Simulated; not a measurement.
# CdHfC2O6, PBE0: a self-consistent calculation at fixed positions

Program: an electronic-structure code (development build), plane waves with its own PAW datasets. The cell is a known structure type with other elements put in, at an estimated volume. It was generated, and needn't be a real material.

## Input

Lengths are in Å, energies in eV and positions fractional. Keys for the starting density, mixing and convergence are left out.

```yaml
crystal:
  lattice:
    - [2.416264, 4.185088, 0.0]
    - [-2.416264, 4.185088, 0.0]
    - [0.0, -2.790059, 5.274273]
  atoms:
    - { symbol: Cd, position: [0.0, 0.0, 0.0] }
    - { symbol: Hf, position: [0.5, 0.5, 0.5] }
    - { symbol: C, position: [0.2435, 0.2435, 0.7305] }
    - { symbol: C, position: [0.7565, 0.7565, 0.2695] }
    - { symbol: O, position: [0.7618, 0.7662, 0.8367] }
    - { symbol: O, position: [0.3087, 0.7618, 0.8367] }
    - { symbol: O, position: [0.7662, 0.3087, 0.8367] }
    - { symbol: O, position: [0.2382, 0.2338, 0.1633] }
    - { symbol: O, position: [0.6913, 0.2382, 0.1633] }
    - { symbol: O, position: [0.2338, 0.6913, 0.1633] }
kpoints:
  mp_grid: { grid: [3, 3, 2], shift: [0, 0, 0] }
magnetization:
  spin_polarized: false
scf:
  occupations: { method: fermi_dirac, width: 0.0256 }
hamiltonian:
  pseudopotentials: { kind: paw }
  xc: pbe0
basis:
  ecutwfc: 420
```

## Result

The hybrid ran on the mesh above. Its free energy and density were then corrected to a 5×5×4 mesh, by adding the change that a PBE run showed between the two meshes.

- Free energy: -27845.1856 eV per cell, -2784.5186 eV per atom (its zero depends on the PAW datasets)
- Valence electrons: 90
- k-points at the start of the run: 10
- Spin: not polarised

Electrons near each atom are the smooth valence density's integral over a sphere (radii in Å: Cd 1.40, Hf 1.40, C 1.06, O 0.95). The spheres may overlap, only waves up to 11 Å⁻¹ are summed, and the values aren't ionic charges.

| Atom | Electrons |
|---|---|
| Cd 1 | 22.41 |
| Hf 2 | 23.83 |
| C 3 | 2.80 |
| C 4 | 2.80 |
| O 5 | 5.74 |
| O 6 | 5.75 |
| O 7 | 5.75 |
| O 8 | 5.74 |
| O 9 | 5.75 |
| O 10 | 5.75 |

Long-wave Fourier components of the smooth valence density, as its integral over the cell times exp(-iG·r), in electrons:

| h k l | d, Å | Re | Im |
|---|---|---|---|
| 0 0 1 | 5.274 | 11.4 | 0.00 |
| 1 1 -1 | 4.046 | -6.31 | 0.00 |
| 0 1 0 | 4.046 | -6.31 | 0.00 |
| 1 0 0 | 4.046 | -6.31 | 0.00 |
| 1 1 0 | 3.699 | 37.2 | 0.00 |
| 0 1 -1 | 3.699 | 37.2 | 0.00 |
| 1 0 -1 | 3.699 | 37.2 | 0.00 |
| 0 1 1 | 2.875 | 24.5 | 0.00 |
| 1 0 1 | 2.875 | 24.5 | 0.00 |
| 1 1 -2 | 2.875 | 24.4 | 0.00 |
| 0 0 2 | 2.637 | 13.1 | 0.00 |
| 0 1 -2 | 2.524 | 4.88 | 0.00 |
| 1 0 -2 | 2.524 | 4.87 | 0.00 |
| 1 1 1 | 2.524 | 4.88 | 0.00 |

This state isn't known to be the ground state.
